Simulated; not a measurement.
# C2O4, a composed functional: a self-consistent calculation at fixed positions

Program: an electronic-structure code (development build), plane waves with its own PAW datasets. The cell matches entry 1517802 of the Crystallography Open Database, at 1.000 times its volume per atom.

## Input

Lengths are in Å, energies in eV and positions fractional. Keys for the starting density, mixing and convergence are left out.

```yaml
crystal:
  lattice:
    - [-1.77588939, 1.77588939, 2.95918233]
    - [1.77588939, -1.77588939, 2.95918233]
    - [1.77588939, 1.77588939, -2.95918233]
  atoms:
    - { symbol: C, position: [0.0, 0.0, 0.0] }
    - { symbol: C, position: [0.75, 0.25, 0.5] }
    - { symbol: O, position: [0.375, 0.339, 0.464] }
    - { symbol: O, position: [0.661, 0.125, 0.036] }
    - { symbol: O, position: [0.875, 0.911, 0.536] }
    - { symbol: O, position: [0.089, 0.625, 0.964] }
kpoints:
  mp_grid: { grid: [6, 6, 7], shift: [0.5, 0.5, 0.5] }
magnetization:
  spin_polarized: false
scf:
  occupations: { method: fermi_dirac, width: 0.0371 }
  lower_state_search: "off"
hamiltonian:
  pseudopotentials: { kind: paw }
  xc: { exchange: pbe, correlation: pbe }
basis:
  ecutwfc: 420
```

## Result

- Free energy: -2765.5683 eV per cell, -460.9281 eV per atom (its zero depends on the PAW datasets)
- Energy extrapolated to zero smearing: -2765.5683 eV per cell
- Valence electrons: 32
- k-points at the start of the run: 75
- Spin: not polarised

Electrons near each atom are the smooth valence density's integral over a sphere (radii in Å: C 1.06, O 0.95). The spheres may overlap, only waves up to 11 Å⁻¹ are summed, and the values aren't ionic charges.

| Atom | Electrons |
|---|---|
| C 1 | 5.69 |
| C 2 | 5.69 |
| O 3 | 6.12 |
| O 4 | 6.12 |
| O 5 | 6.12 |
| O 6 | 6.12 |

Long-wave Fourier components of the smooth valence density, as its integral over the cell times exp(-iG·r), in electrons:

| h k l | d, Å | Re | Im |
|---|---|---|---|
| 0 1 -1 | 3.046 | 3.35 | 3.35 |
| 0 1 0 | 3.046 | 3.35 | -3.35 |
| 1 0 0 | 3.046 | 3.35 | 3.35 |
| 1 0 -1 | 3.046 | 3.35 | -3.35 |
| 0 2 -1 | 1.915 | 2.06 | -11.3 |
| 1 1 0 | 1.915 | 2.06 | 11.3 |
| 1 1 -2 | 1.915 | 2.06 | 11.3 |
| 2 0 -1 | 1.915 | 2.06 | -11.3 |
| 1 -1 1 | 1.776 | -8.06 | 0.00 |
| 1 -1 -1 | 1.776 | -8.06 | 0.00 |
| 1 2 -1 | 1.725 | -0.07 | -0.07 |
| 1 2 -2 | 1.725 | -0.07 | 0.07 |
| 2 1 -1 | 1.725 | -0.07 | 0.07 |
| 2 1 -2 | 1.725 | -0.07 | -0.07 |

This state isn't known to be the ground state.
